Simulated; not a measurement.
# Ti4Pd6, PBE: a self-consistent calculation at fixed positions

Program: an electronic-structure code (development build), plane waves with its own PAW datasets. The cell matches entry 1522188 of the Crystallography Open Database, at 0.983 times its volume per atom.

## Input

Lengths are in Å, energies in eV and positions fractional. Keys for the starting density, mixing and convergence are left out.

```yaml
crystal:
  lattice:
    - [0.0, 4.613456, 0.0]
    - [7.124012, -2.306728, 0.0]
    - [0.0, 0.0, -4.583628]
  atoms:
    - { symbol: Ti, position: [0.3, 0.2, 0.75] }
    - { symbol: Ti, position: [0.7, 0.8, 0.25] }
    - { symbol: Ti, position: [0.9, 0.2, 0.25] }
    - { symbol: Ti, position: [0.1, 0.8, 0.75] }
    - { symbol: Pd, position: [0.72, 0.0, 0.75] }
    - { symbol: Pd, position: [0.28, 0.0, 0.25] }
    - { symbol: Pd, position: [0.92, 0.4, 0.75] }
    - { symbol: Pd, position: [0.08, 0.6, 0.25] }
    - { symbol: Pd, position: [0.48, 0.4, 0.25] }
    - { symbol: Pd, position: [0.52, 0.6, 0.75] }
kpoints:
  mp_grid: { grid: [4, 3, 4], shift: [0.0, 0.0, 0.0] }
magnetization:
  spin_polarized: false
scf:
  occupations: { method: fermi_dirac }
  lower_state_search: "off"
hamiltonian:
  pseudopotentials: { kind: paw }
  xc: pbe
basis:
  ecutwfc: 420
```

## Result

- Free energy: -51841.0207 eV per cell, -5184.1021 eV per atom (its zero depends on the PAW datasets)
- Energy extrapolated to zero smearing: -51840.8385 eV per cell
- Valence electrons: 156
- k-points at the start of the run: 21
- Spin: not polarised

Electrons near each atom are the smooth valence density's integral over a sphere (radii in Å: Ti 1.40, Pd 1.40). The spheres may overlap, only waves up to 11 Å⁻¹ are summed, and the values aren't ionic charges.

| Atom | Electrons |
|---|---|
| Ti 1 | 10.99 |
| Ti 2 | 10.99 |
| Ti 3 | 10.99 |
| Ti 4 | 10.99 |
| Pd 5 | 17.53 |
| Pd 6 | 17.53 |
| Pd 7 | 17.47 |
| Pd 8 | 17.47 |
| Pd 9 | 17.47 |
| Pd 10 | 17.47 |

Long-wave Fourier components of the smooth valence density, as its integral over the cell times exp(-iG·r), in electrons:

| h k l | d, Å | Re | Im |
|---|---|---|---|
| 0 1 0 | 7.124 | -7.16 | 0.00 |
| 1 0 0 | 4.389 | 0.45 | 0.00 |
| 1 -1 0 | 4.389 | 0.46 | 0.00 |
| 0 2 0 | 3.562 | 15.7 | 0.00 |
| 1 1 0 | 3.309 | -0.07 | 0.00 |
| 1 -2 0 | 3.309 | -0.07 | 0.00 |
| 1 0 1 | 3.170 | -15.3 | 0.00 |
| 1 0 -1 | 3.170 | 15.3 | 0.00 |
| 1 -1 1 | 3.170 | -15.3 | 0.00 |
| 1 -1 -1 | 3.170 | 15.3 | 0.00 |
| 1 1 1 | 2.683 | 5.14 | 0.00 |
| 1 1 -1 | 2.683 | -5.14 | 0.00 |
| 1 -2 1 | 2.683 | 5.14 | 0.00 |
| 1 -2 -1 | 2.683 | -5.14 | 0.00 |

This state isn't known to be the ground state.
